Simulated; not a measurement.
# Au3PdS8Cu4, PBE: a self-consistent calculation at fixed positions

Program: an electronic-structure code (development build), plane waves with its own PAW datasets. The cell is a crystal's, with a point defect. It was generated, and needn't be a real material.

## Input

Lengths are in Å, energies in eV and positions fractional. Keys for the starting density, mixing and convergence are left out.

```yaml
crystal:
  lattice:
    - [-2.601078, 2.905617, 5.562584]
    - [5.229545, -0.078492, 0.052888]
    - [2.444094, 7.661868, -5.114026]
  atoms:
    - { symbol: Au, position: [0.233612, 0.51932, 0.237483] }
    - { symbol: Au, position: [0.704594, 0.44406, 0.747077] }
    - { symbol: Pd, position: [0.356869, 0.783582, 0.884328], spin: 1.0 }
    - { symbol: Au, position: [0.867141, 0.7386, 0.390197] }
    - { symbol: S, position: [0.290446, 0.301348, 0.048919] }
    - { symbol: S, position: [0.839273, 0.249653, 0.540181] }
    - { symbol: S, position: [0.204167, 0.134177, 0.46304] }
    - { symbol: S, position: [0.742616, 0.098896, 0.977722] }
    - { symbol: S, position: [0.099071, 0.95527, 0.782011] }
    - { symbol: S, position: [0.574498, 0.950583, 0.315577] }
    - { symbol: S, position: [0.419345, 0.625583, 0.676373] }
    - { symbol: S, position: [0.901772, 0.594348, 0.180645] }
    - { symbol: Cu, position: [0.012591, 0.975993, 0.022269], spin: 1.0 }
    - { symbol: Cu, position: [0.519326, 0.002122, 0.486916], spin: 1.0 }
    - { symbol: Cu, position: [0.119608, 0.30415, 0.614997], spin: 1.0 }
    - { symbol: Cu, position: [0.637385, 0.228531, 0.145832], spin: 1.0 }
kpoints:
  mp_grid: { grid: [3, 4, 2], shift: [0.0, 0.0, 0.5] }
magnetization:
  spin_polarized: true
scf:
  occupations: { method: fermi_dirac }
hamiltonian:
  pseudopotentials: { kind: paw }
  xc: pbe
total_charge: 1
basis:
  ecutwfc: 420
```

## Result

- Free energy: -80142.6810 eV per cell, -5008.9176 eV per atom (its zero depends on the PAW datasets)
- Energy extrapolated to zero smearing: -80142.4932 eV per cell
- Valence electrons: 198
- k-points at the start of the run: 12
- Spin: collinear, with every site's spin moment under 0.01 μB

Electrons near each atom are the smooth valence density's integral over a sphere (radii in Å: Au 1.40, Pd 1.40, S 1.32, Cu 1.40). The spheres may overlap, only waves up to 11 Å⁻¹ are summed, and the values aren't ionic charges.

| Atom | Electrons |
|---|---|
| Au 1 | 17.76 |
| Au 2 | 17.67 |
| Pd 3 | 17.16 |
| Au 4 | 17.79 |
| S 5 | 5.42 |
| S 6 | 5.90 |
| S 7 | 5.32 |
| S 8 | 5.40 |
| S 9 | 5.40 |
| S 10 | 6.21 |
| S 11 | 5.38 |
| S 12 | 5.60 |
| Cu 13 | 19.19 |
| Cu 14 | 19.41 |
| Cu 15 | 19.81 |
| Cu 16 | 19.39 |

Long-wave Fourier components of the smooth valence density, as its integral over the cell times exp(-iG·r), in electrons:

| h k l | d, Å | Re | Im |
|---|---|---|---|
| 0 0 1 | 9.194 | -3.90 | -6.98 |
| 1 0 0 | 6.240 | 1.62 | 0.81 |
| 1 0 -1 | 5.462 | -4.04 | -2.64 |
| 1 0 1 | 4.909 | 10.7 | -6.49 |
| 0 1 0 | 4.755 | 8.92 | -9.88 |
| 1 -1 -1 | 4.676 | 4.16 | -15.7 |
| 1 -1 0 | 4.651 | -13.7 | 3.21 |
| 0 0 2 | 4.597 | 7.50 | -11.2 |
| 0 1 1 | 4.577 | 9.65 | -0.67 |
| 0 1 -1 | 3.941 | 2.38 | 8.49 |
| 1 0 -2 | 3.921 | 9.57 | 6.74 |
| 1 -1 -2 | 3.809 | -1.85 | 8.65 |
| 1 -1 1 | 3.770 | 0.98 | -4.19 |
| 0 1 2 | 3.654 | 2.48 | 13.2 |

This state isn't known to be the ground state.
